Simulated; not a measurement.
# Si16C15B, PBE: a self-consistent calculation at fixed positions

Program: an electronic-structure code (development build), plane waves with its own PAW datasets. The cell is a crystal's, with a point defect. It was generated, and needn't be a real material.

## Input

Lengths are in Å, energies in eV and positions fractional. Keys for the starting density, mixing and convergence are left out.

```yaml
crystal:
  lattice:
    - [-4.32220521, 4.32220521, 4.32220521]
    - [4.32220521, -4.32220521, 4.32220521]
    - [4.32220521, 4.32220521, -4.32220521]
  atoms:
    - { symbol: Si, position: [0.0, 0.0, 0.016077978] }
    - { symbol: Si, position: [0.0, 0.266077978, 0.75] }
    - { symbol: Si, position: [0.0, 0.5, 0.5] }
    - { symbol: Si, position: [0.0, 0.75, 0.25] }
    - { symbol: Si, position: [0.266077978, 0.0, 0.75] }
    - { symbol: Si, position: [0.25, 0.25, 0.5] }
    - { symbol: Si, position: [0.25, 0.5, 0.25] }
    - { symbol: Si, position: [0.25, 0.75, 0.0] }
    - { symbol: Si, position: [0.5, 0.0, 0.5] }
    - { symbol: Si, position: [0.5, 0.25, 0.25] }
    - { symbol: Si, position: [0.5, 0.5, 0.0] }
    - { symbol: Si, position: [0.5, 0.75, 0.75] }
    - { symbol: Si, position: [0.75, 0.0, 0.25] }
    - { symbol: Si, position: [0.75, 0.25, 0.0] }
    - { symbol: Si, position: [0.75, 0.5, 0.75] }
    - { symbol: Si, position: [0.733922022, 0.733922022, 0.483922022] }
    - { symbol: C, position: [0.25, 0.25, 0.25] }
    - { symbol: C, position: [0.25, 0.5, 0.0] }
    - { symbol: C, position: [0.25, 0.75, 0.75] }
    - { symbol: C, position: [0.25, 0.0, 0.5] }
    - { symbol: C, position: [0.5, 0.25, 0.0] }
    - { symbol: C, position: [0.5, 0.5, 0.75] }
    - { symbol: C, position: [0.5, 0.75, 0.5] }
    - { symbol: C, position: [0.5, 0.0, 0.25] }
    - { symbol: C, position: [0.75, 0.25, 0.75] }
    - { symbol: C, position: [0.75, 0.5, 0.5] }
    - { symbol: C, position: [0.75, 0.75, 0.25] }
    - { symbol: C, position: [0.75, 0.0, 0.0] }
    - { symbol: C, position: [0.0, 0.25, 0.5] }
    - { symbol: C, position: [0.0, 0.5, 0.25] }
    - { symbol: C, position: [0.0, 0.75, 0.0] }
    - { symbol: B, position: [0.0, 0.0, 0.75], spin: 1.0 }
kpoints:
  mp_grid: { grid: [3, 3, 3], shift: [0.0, 0.0, 0.0] }
magnetization:
  spin_polarized: true
scf:
  occupations: { method: gaussian, width: 0.0574 }
hamiltonian:
  pseudopotentials: { kind: paw }
  xc: pbe
basis:
  ecutwfc: 420
```

## Result

- Free energy: -14096.3548 eV per cell, -440.5111 eV per atom (its zero depends on the PAW datasets)
- Energy extrapolated to zero smearing: -14096.3510 eV per cell
- Valence electrons: 127
- k-points at the start of the run: 4
- Spin: collinear, with every site's spin moment under 0.01 μB

Electrons near each atom are the smooth valence density's integral over a sphere (radii in Å: Si 1.40, C 1.06, B 1.15). The spheres may overlap, only waves up to 11 Å⁻¹ are summed, and the values aren't ionic charges.

| Atom | Electrons |
|---|---|
| Si 1 | 4.67 |
| Si 2 | 4.67 |
| Si 3 | 4.63 |
| Si 4 | 4.63 |
| Si 5 | 4.67 |
| Si 6 | 4.63 |
| Si 7 | 4.63 |
| Si 8 | 4.63 |
| Si 9 | 4.63 |
| Si 10 | 4.63 |
| Si 11 | 4.63 |
| Si 12 | 4.63 |
| Si 13 | 4.63 |
| Si 14 | 4.63 |
| Si 15 | 4.63 |
| Si 16 | 4.67 |
| C 17 | 4.32 |
| C 18 | 4.32 |
| C 19 | 4.32 |
| C 20 | 4.32 |
| C 21 | 4.32 |
| C 22 | 4.30 |
| C 23 | 4.32 |
| C 24 | 4.30 |
| C 25 | 4.32 |
| C 26 | 4.32 |
| C 27 | 4.32 |
| C 28 | 4.32 |
| C 29 | 4.32 |
| C 30 | 4.30 |
| C 31 | 4.32 |
| B 32 | 3.31 |

Long-wave Fourier components of the smooth valence density, as its integral over the cell times exp(-iG·r), in electrons:

| h k l | d, Å | Re | Im |
|---|---|---|---|
| 0 0 1 | 6.112 | 0.00 | -1.47 |
| 0 1 0 | 6.112 | -1.47 | 0.00 |
| 0 1 -1 | 6.112 | 0.00 | 1.47 |
| 1 0 0 | 6.112 | -1.47 | 0.00 |
| 1 0 -1 | 6.112 | 0.00 | 1.47 |
| 1 -1 0 | 6.112 | -1.47 | 0.00 |
| 1 1 -1 | 4.322 | 0.00 | 1.68 |
| 1 -1 1 | 4.322 | 0.00 | -1.68 |
| 1 -1 -1 | 4.322 | 0.00 | 1.68 |
| 0 1 1 | 3.529 | 0.31 | -1.18 |
| 0 1 -2 | 3.529 | 1.18 | 0.31 |
| 1 0 1 | 3.529 | 0.31 | -1.18 |
| 1 0 -2 | 3.529 | 1.18 | 0.31 |
| 1 -2 0 | 3.529 | -1.18 | -0.31 |

This state isn't known to be the ground state.
